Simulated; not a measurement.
# Be4La2N4, a composed functional: a self-consistent calculation at fixed positions

Program: an electronic-structure code (development build), plane waves with its own PAW datasets. The cell is a known structure type with other elements put in, then strained and with its atoms displaced. It was generated, and needn't be a real material.

## Input

Lengths are in Å, energies in eV and positions fractional. Keys for the starting density, mixing and convergence are left out.

```yaml
crystal:
  lattice:
    - [-2.614185, 2.6202, 3.625576]
    - [2.805846, -2.722052, 3.844073]
    - [2.700954, 2.80882, -3.701396]
  atoms:
    - { symbol: Be, position: [0.821604, 0.358992, 0.189625] }
    - { symbol: Be, position: [0.340849, 0.124322, 0.47052] }
    - { symbol: Be, position: [0.089021, 0.638981, 0.725118] }
    - { symbol: Be, position: [0.631894, 0.879051, 0.493864] }
    - { symbol: La, position: [0.210323, 0.253118, 0.993053] }
    - { symbol: La, position: [0.761714, 0.722433, 0.013961] }
    - { symbol: "N", position: [0.34979, 0.846989, 0.186702] }
    - { symbol: "N", position: [0.841659, 0.696989, 0.562207] }
    - { symbol: "N", position: [0.681304, 0.150263, 0.846292] }
    - { symbol: "N", position: [0.1606, 0.33795, 0.490818] }
kpoints:
  mp_grid: { grid: [4, 4, 5], shift: [0.5, 0.0, 0.5] }
magnetization:
  spin_polarized: false
scf:
  occupations: { method: fermi_dirac }
  lower_state_search: "off"
hamiltonian:
  pseudopotentials: { kind: paw }
  xc: { exchange: { b88: 0.74, rpbe: 0.26 }, correlation: lyp }
basis:
  ecutwfc: 420
```

## Result

- Free energy: -14452.1472 eV per cell, -1445.2147 eV per atom (its zero depends on the PAW datasets)
- Energy extrapolated to zero smearing: -14452.1057 eV per cell
- Valence electrons: 50
- k-points at the start of the run: 40
- Spin: not polarised

Electrons near each atom are the smooth valence density's integral over a sphere (radii in Å: Be 1.31, La 1.40, N 1.02). The spheres may overlap, only waves up to 11 Å⁻¹ are summed, and the values aren't ionic charges.

| Atom | Electrons |
|---|---|
| Be 1 | 4.15 |
| Be 2 | 4.15 |
| Be 3 | 4.62 |
| Be 4 | 4.74 |
| La 5 | 8.42 |
| La 6 | 8.40 |
| N 7 | 5.15 |
| N 8 | 5.30 |
| N 9 | 5.23 |
| N 10 | 5.10 |

Long-wave Fourier components of the smooth valence density, as its integral over the cell times exp(-iG·r), in electrons:

| h k l | d, Å | Re | Im |
|---|---|---|---|
| 0 1 0 | 4.541 | 0.23 | 0.33 |
| 0 1 -1 | 4.449 | -0.52 | -0.57 |
| 1 0 0 | 4.329 | 2.53 | 0.88 |
| 1 0 -1 | 4.320 | 2.83 | -0.36 |
| 0 0 1 | 3.927 | 6.03 | 0.51 |
| 1 -1 0 | 3.800 | 5.59 | 0.96 |
| 1 1 -1 | 3.730 | 8.99 | -1.63 |
| 1 -1 -1 | 2.750 | -0.72 | -1.03 |
| 0 2 -1 | 2.740 | -11.0 | -1.84 |
| 1 1 0 | 2.727 | -11.4 | -0.61 |
| 1 -1 1 | 2.713 | 0.42 | 0.80 |
| 1 1 -2 | 2.683 | -9.71 | -2.19 |
| 2 0 -1 | 2.590 | -8.84 | -0.25 |
| 0 1 1 | 2.383 | 5.62 | -1.25 |

This state isn't known to be the ground state.
